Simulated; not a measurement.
# Ge4Rb4Pt4, r2SCAN: a self-consistent calculation at fixed positions

Program: an electronic-structure code (development build), plane waves with its own PAW datasets. The cell is a known structure type with other elements put in, at an estimated volume. It was generated, and needn't be a real material.

## Input

Lengths are in Å, energies in eV and positions fractional. Keys for the starting density, mixing and convergence are left out.

```yaml
crystal:
  lattice:
    - [7.025013, 0.0, 0.0]
    - [0.0, 7.025013, 0.0]
    - [0.0, 0.0, 7.025013]
  atoms:
    - { symbol: Ge, position: [0.844, 0.844, 0.844] }
    - { symbol: Ge, position: [0.656, 0.156, 0.344] }
    - { symbol: Ge, position: [0.344, 0.656, 0.156] }
    - { symbol: Ge, position: [0.156, 0.344, 0.656] }
    - { symbol: Rb, position: [0.138, 0.138, 0.138] }
    - { symbol: Rb, position: [0.362, 0.862, 0.638] }
    - { symbol: Rb, position: [0.638, 0.362, 0.862] }
    - { symbol: Rb, position: [0.862, 0.638, 0.362] }
    - { symbol: Pt, position: [0.41, 0.41, 0.41] }
    - { symbol: Pt, position: [0.09, 0.59, 0.91] }
    - { symbol: Pt, position: [0.91, 0.09, 0.59] }
    - { symbol: Pt, position: [0.59, 0.91, 0.09] }
kpoints:
  mp_grid: { grid: [3, 3, 3], shift: [0.5, 0.5, 0.5] }
magnetization:
  spin_polarized: false
scf:
  occupations: { method: gaussian, width: 0.064 }
  lower_state_search: "off"
hamiltonian:
  pseudopotentials: { kind: paw }
  xc: r2scan
basis:
  ecutwfc: 500
```

## Result

- Free energy: -80475.1193 eV per cell, -6706.2599 eV per atom (its zero depends on the PAW datasets)
- Energy extrapolated to zero smearing: -80475.1135 eV per cell
- Valence electrons: 164
- k-points at the start of the run: 4
- Spin: not polarised

Electrons near each atom are the smooth valence density's integral over a sphere (radii in Å: Ge 1.40, Rb 1.40, Pt 1.40). The spheres may overlap, only waves up to 11 Å⁻¹ are summed, and the values aren't ionic charges.

| Atom | Electrons |
|---|---|
| Ge 1 | 12.92 |
| Ge 2 | 12.92 |
| Ge 3 | 12.92 |
| Ge 4 | 12.92 |
| Rb 5 | 7.48 |
| Rb 6 | 7.48 |
| Rb 7 | 7.48 |
| Rb 8 | 7.48 |
| Pt 9 | 17.00 |
| Pt 10 | 17.00 |
| Pt 11 | 17.00 |
| Pt 12 | 17.00 |

Long-wave Fourier components of the smooth valence density, as its integral over the cell times exp(-iG·r), in electrons:

| h k l | d, Å | Re | Im |
|---|---|---|---|
| 0 1 1 | 4.967 | 0.00 | 36.4 |
| 0 1 -1 | 4.967 | 0.00 | 36.4 |
| 1 0 1 | 4.967 | 0.00 | 36.4 |
| 1 0 -1 | 4.967 | 0.00 | -36.4 |
| 1 1 0 | 4.967 | 0.00 | 36.4 |
| 1 -1 0 | 4.967 | 0.00 | 36.4 |
| 1 1 1 | 4.056 | -18.9 | -7.06 |
| 1 1 -1 | 4.056 | -18.9 | 7.06 |
| 1 -1 1 | 4.056 | -18.9 | 7.06 |
| 1 -1 -1 | 4.056 | -18.9 | -7.06 |
| 0 0 2 | 3.513 | 2.00 | 0.00 |
| 0 2 0 | 3.513 | 2.00 | 0.00 |
| 2 0 0 | 3.513 | 2.00 | 0.00 |
| 0 1 2 | 3.142 | 0.00 | -25.7 |

This state isn't known to be the ground state.
